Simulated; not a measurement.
# Ni3Y, r2SCAN: a self-consistent calculation at fixed positions

Program: an electronic-structure code (development build), plane waves with its own PAW datasets. The cell is a known structure type with other elements put in, at an estimated volume. It was generated, and needn't be a real material.

## Input

Lengths are in Å, energies in eV and positions fractional. Keys for the starting density, mixing and convergence are left out.

```yaml
crystal:
  lattice:
    - [0.0, 3.929117, 0.0]
    - [3.929117, 0.0, 0.0]
    - [1.964559, 1.964559, -4.037989]
  atoms:
    - { symbol: Ni, position: [0.75, 0.25, 0.5] }
    - { symbol: Ni, position: [0.25, 0.75, 0.5] }
    - { symbol: "Y", position: [0.0, 0.0, 0.0] }
    - { symbol: Ni, position: [0.5, 0.5, 0.0] }
kpoints:
  mp_grid: { grid: [5, 5, 5], shift: [0.0, 0.0, 0.5] }
magnetization:
  spin_polarized: false
scf:
  occupations: { method: fermi_dirac }
  lower_state_search: "off"
hamiltonian:
  pseudopotentials: { kind: paw }
  xc: r2scan
basis:
  ecutwfc: 500
```

## Result

- Free energy: -21395.6945 eV per cell, -5348.9236 eV per atom (its zero depends on the PAW datasets)
- Energy extrapolated to zero smearing: -21395.6128 eV per cell
- Valence electrons: 65
- k-points at the start of the run: 18
- Spin: not polarised

Electrons near each atom are the smooth valence density's integral over a sphere (radii in Å: Ni 1.38, Y 1.40). The spheres may overlap, only waves up to 11 Å⁻¹ are summed, and the values aren't ionic charges.

| Atom | Electrons |
|---|---|
| Ni 1 | 17.45 |
| Ni 2 | 17.45 |
| Y 3 | 9.00 |
| Ni 4 | 17.49 |

Long-wave Fourier components of the smooth valence density, as its integral over the cell times exp(-iG·r), in electrons:

| h k l | d, Å | Re | Im |
|---|---|---|---|
| 0 0 1 | 4.038 | -8.35 | 0.00 |
| 0 1 0 | 3.533 | -8.41 | 0.00 |
| 0 1 1 | 3.533 | -8.41 | 0.00 |
| 1 0 0 | 3.533 | -8.41 | 0.00 |
| 1 0 1 | 3.533 | -8.41 | 0.00 |
| 1 1 1 | 2.778 | -8.30 | 0.00 |
| 1 -1 0 | 2.778 | -8.30 | 0.00 |
| 1 1 2 | 2.289 | 38.5 | 0.00 |
| 1 1 0 | 2.289 | 38.5 | 0.00 |
| 1 -1 1 | 2.289 | 38.5 | 0.00 |
| 1 -1 -1 | 2.289 | 38.5 | 0.00 |
| 0 1 2 | 2.221 | -7.92 | 0.00 |
| 0 1 -1 | 2.221 | -7.92 | 0.00 |
| 1 0 2 | 2.221 | -7.92 | 0.00 |

This state isn't known to be the ground state.
